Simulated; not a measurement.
# Mg2F4, PBE: a self-consistent calculation at fixed positions

Program: an electronic-structure code (development build), plane waves with its own PAW datasets. The cell is a slab in vacuum. It was generated, and needn't be a real material.

## Input

Lengths are in Å, energies in eV and positions fractional. Keys for the starting density, mixing and convergence are left out.

```yaml
crystal:
  lattice:
    - [3.125575, 0.0, 0.0]
    - [-0.348406, 4.597834, 0.0]
    - [0.0, 0.0, 15.274942]
  atoms:
    - { symbol: Mg, position: [0.968962, 0.992853, 0.179506] }
    - { symbol: Mg, position: [0.503084, 0.500841, 0.028197] }
    - { symbol: F, position: [0.01942, 0.319575, 0.281109] }
    - { symbol: F, position: [0.481498, 0.158096, 0.126296] }
    - { symbol: F, position: [0.951742, 0.733677, 0.095759] }
    - { symbol: F, position: [0.513835, 0.795732, 0.254589] }
kpoints:
  mp_grid: { grid: [6, 4, 1], shift: [0.0, 0.5, 0.0] }
magnetization:
  spin_polarized: false
scf:
  occupations: { method: fermi_dirac }
  lower_state_search: "off"
hamiltonian:
  pseudopotentials: { kind: paw }
  xc: pbe
basis:
  ecutwfc: 420
```

## Result

- Free energy: -7082.9567 eV per cell, -1180.4928 eV per atom (its zero depends on the PAW datasets)
- Energy extrapolated to zero smearing: -7082.8682 eV per cell
- Valence electrons: 48
- k-points at the start of the run: 12
- Spin: not polarised

Electrons near each atom are the smooth valence density's integral over a sphere (radii in Å: Mg 1.40, F 0.96). The spheres may overlap, only waves up to 11 Å⁻¹ are summed, and the values aren't ionic charges.

| Atom | Electrons |
|---|---|
| Mg 1 | 10.29 |
| Mg 2 | 8.88 |
| F 3 | 6.45 |
| F 4 | 6.77 |
| F 5 | 6.78 |
| F 6 | 6.59 |

Long-wave Fourier components of the smooth valence density, as its integral over the cell times exp(-iG·r), in electrons:

| h k l | d, Å | Re | Im |
|---|---|---|---|
| 0 0 1 | 15.275 | 22.6 | -33.3 |
| 0 0 2 | 7.638 | -8.07 | -20.3 |
| 0 0 3 | 5.092 | -3.01 | -1.22 |
| 0 1 0 | 4.598 | 1.98 | 1.79 |
| 0 1 1 | 4.403 | -1.46 | -4.57 |
| 0 1 -1 | 4.403 | -2.71 | 9.73 |
| 0 1 2 | 3.939 | -9.21 | -5.73 |
| 0 1 -2 | 3.939 | -14.5 | 8.33 |
| 0 0 4 | 3.819 | 3.93 | -6.26 |
| 0 1 3 | 3.412 | -15.9 | 2.96 |
| 0 1 -3 | 3.412 | -18.0 | -3.96 |
| 1 0 0 | 3.117 | -0.38 | 2.41 |
| 0 0 5 | 3.055 | -4.36 | -6.41 |
| 1 0 1 | 3.054 | -2.71 | -2.12 |

This state isn't known to be the ground state.
